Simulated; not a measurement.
# WOBr4, PBE: a self-consistent calculation at fixed positions

Program: an electronic-structure code (development build), plane waves with its own PAW datasets. The cell is a known structure type with other elements put in, at an estimated volume. It was generated, and needn't be a real material.

## Input

Lengths are in Å, energies in eV and positions fractional. Keys for the starting density, mixing and convergence are left out.

```yaml
crystal:
  lattice:
    - [0.0, 0.0, 4.210664]
    - [4.46889, -4.46889, 2.105332]
    - [4.46889, 4.46889, -2.105332]
  atoms:
    - { symbol: W, position: [0.0, 0.0, 0.0] }
    - { symbol: O, position: [0.545, 0.0, 0.0] }
    - { symbol: Br, position: [0.3373, 0.8085, 0.3253] }
    - { symbol: Br, position: [0.1458, 0.6747, 0.8085] }
    - { symbol: Br, position: [0.8205, 0.1915, 0.6747] }
    - { symbol: Br, position: [0.012, 0.3253, 0.1915] }
kpoints:
  mp_grid: { grid: [5, 3, 3], shift: [0.0, 0.0, 0.0] }
magnetization:
  spin_polarized: false
scf:
  occupations: { method: fermi_dirac }
  lower_state_search: "off"
hamiltonian:
  pseudopotentials: { kind: paw }
  xc: pbe
basis:
  ecutwfc: 420
```

## Result

- Free energy: -22087.2813 eV per cell, -3681.2135 eV per atom (its zero depends on the PAW datasets)
- Energy extrapolated to zero smearing: -22087.2805 eV per cell
- Valence electrons: 48
- k-points at the start of the run: 23
- Spin: not polarised

Electrons near each atom are the smooth valence density's integral over a sphere (radii in Å: W 1.40, O 0.95, Br 1.40). The spheres may overlap, only waves up to 11 Å⁻¹ are summed, and the values aren't ionic charges.

| Atom | Electrons |
|---|---|
| W 1 | 12.54 |
| O 2 | 5.59 |
| Br 3 | 6.12 |
| Br 4 | 6.12 |
| Br 5 | 6.12 |
| Br 6 | 6.12 |

Long-wave Fourier components of the smooth valence density, as its integral over the cell times exp(-iG·r), in electrons:

| h k l | d, Å | Re | Im |
|---|---|---|---|
| 0 0 1 | 6.320 | 16.2 | 0.00 |
| 0 1 0 | 6.320 | 16.2 | 0.00 |
| 0 1 1 | 4.469 | 12.0 | 0.00 |
| 0 1 -1 | 4.469 | 12.0 | 0.00 |
| 1 0 0 | 3.809 | 10.2 | -1.85 |
| 1 0 -1 | 3.809 | 10.2 | -1.85 |
| 1 1 0 | 3.809 | 10.2 | -1.85 |
| 1 1 -1 | 3.809 | 10.2 | -1.85 |
| 0 0 2 | 3.160 | 3.73 | 0.00 |
| 0 2 0 | 3.160 | 3.73 | 0.00 |
| 1 0 1 | 2.899 | 1.94 | 1.67 |
| 1 1 -2 | 2.899 | 1.94 | 1.67 |
| 1 2 0 | 2.899 | 1.94 | 1.67 |
| 1 -1 0 | 2.899 | -5.25 | 5.54 |

This state isn't known to be the ground state.
